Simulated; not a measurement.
# CrF3Cs, PBE +U: a self-consistent calculation at fixed positions

Program: an electronic-structure code (development build), plane waves with its own PAW datasets. The cell is a known structure type with other elements put in, at an estimated volume. It was generated, and needn't be a real material.

## Input

Lengths are in Å, energies in eV and positions fractional. Keys for the starting density, mixing and convergence are left out.

```yaml
crystal:
  lattice:
    - [4.20474206, 0.0, 0.0]
    - [0.0, 4.20474206, 0.0]
    - [0.0, 0.0, 4.20474206]
  atoms:
    - { symbol: Cr, position: [0.0, 0.0, 0.0], spin: 4.0 }
    - { symbol: F, position: [0.5, 0.0, 0.0] }
    - { symbol: F, position: [0.0, 0.5, 0.0] }
    - { symbol: F, position: [0.0, 0.0, 0.5] }
    - { symbol: Cs, position: [0.5, 0.5, 0.5] }
kpoints:
  mp_grid: { grid: [4, 4, 4], shift: [0.5, 0.5, 0.5] }
magnetization:
  spin_polarized: true
scf:
  occupations: { method: fermi_dirac }
hamiltonian:
  pseudopotentials: { kind: paw }
  xc: pbe
  hubbard:
    projectors: all-electron-ortho-atomic
    sites: [{ species: Cr, l: d, u_eff: 2.49 }]
basis:
  ecutwfc: 420
```

## Result

- Free energy: -11476.3006 eV per cell, -2295.2601 eV per atom (its zero depends on the PAW datasets)
- Energy extrapolated to zero smearing: -11476.2886 eV per cell
- Valence electrons: 44
- k-points at the start of the run: 4
- Spin: collinear
- Total spin moment of the cell: about 4.0 μB

Electrons near each atom are the smooth valence density's integral over a sphere (radii in Å: Cr 1.40, F 0.96, Cs 1.40). The spheres may overlap, only waves up to 11 Å⁻¹ are summed, and the values aren't ionic charges. The spin moments are the program's own, from other spheres that don't overlap.

| Atom | Electrons | Spin moment, μB |
|---|---|---|
| Cr 1 | 13.23 | 3.27 |
| F 2 | 6.73 | 0.01 |
| F 3 | 6.73 | 0.01 |
| F 4 | 6.73 | 0.01 |
| Cs 5 | 6.75 | 0.00 |

Eigenvalues of the Hubbard occupation matrices (spin up; spin down):

- Cr 1 3d: 0.60 0.60 0.99 0.99 0.99; 0.04 0.04 0.04 0.09 0.09

Long-wave Fourier components of the smooth valence density, as the integral over the cell of the density times exp(-iG·r), in electrons:

| h k l | d, Å | Re | Im |
|---|---|---|---|
| 0 0 1 | 4.205 | 12.3 | 0.00 |
| 0 1 0 | 4.205 | 12.3 | 0.00 |
| 1 0 0 | 4.205 | 12.3 | 0.00 |
| 0 1 1 | 2.973 | 6.77 | 0.00 |
| 0 1 -1 | 2.973 | 6.77 | 0.00 |
| 1 0 1 | 2.973 | 6.77 | 0.00 |
| 1 0 -1 | 2.973 | 6.77 | 0.00 |
| 1 1 0 | 2.973 | 6.77 | 0.00 |
| 1 -1 0 | 2.973 | 6.77 | 0.00 |
| 1 1 1 | 2.428 | -7.99 | 0.00 |
| 1 1 -1 | 2.428 | -7.99 | 0.00 |
| 1 -1 1 | 2.428 | -7.99 | 0.00 |
| 1 -1 -1 | 2.428 | -7.99 | 0.00 |
| 0 0 2 | 2.102 | 20.6 | 0.00 |

This state isn't known to be the ground state.
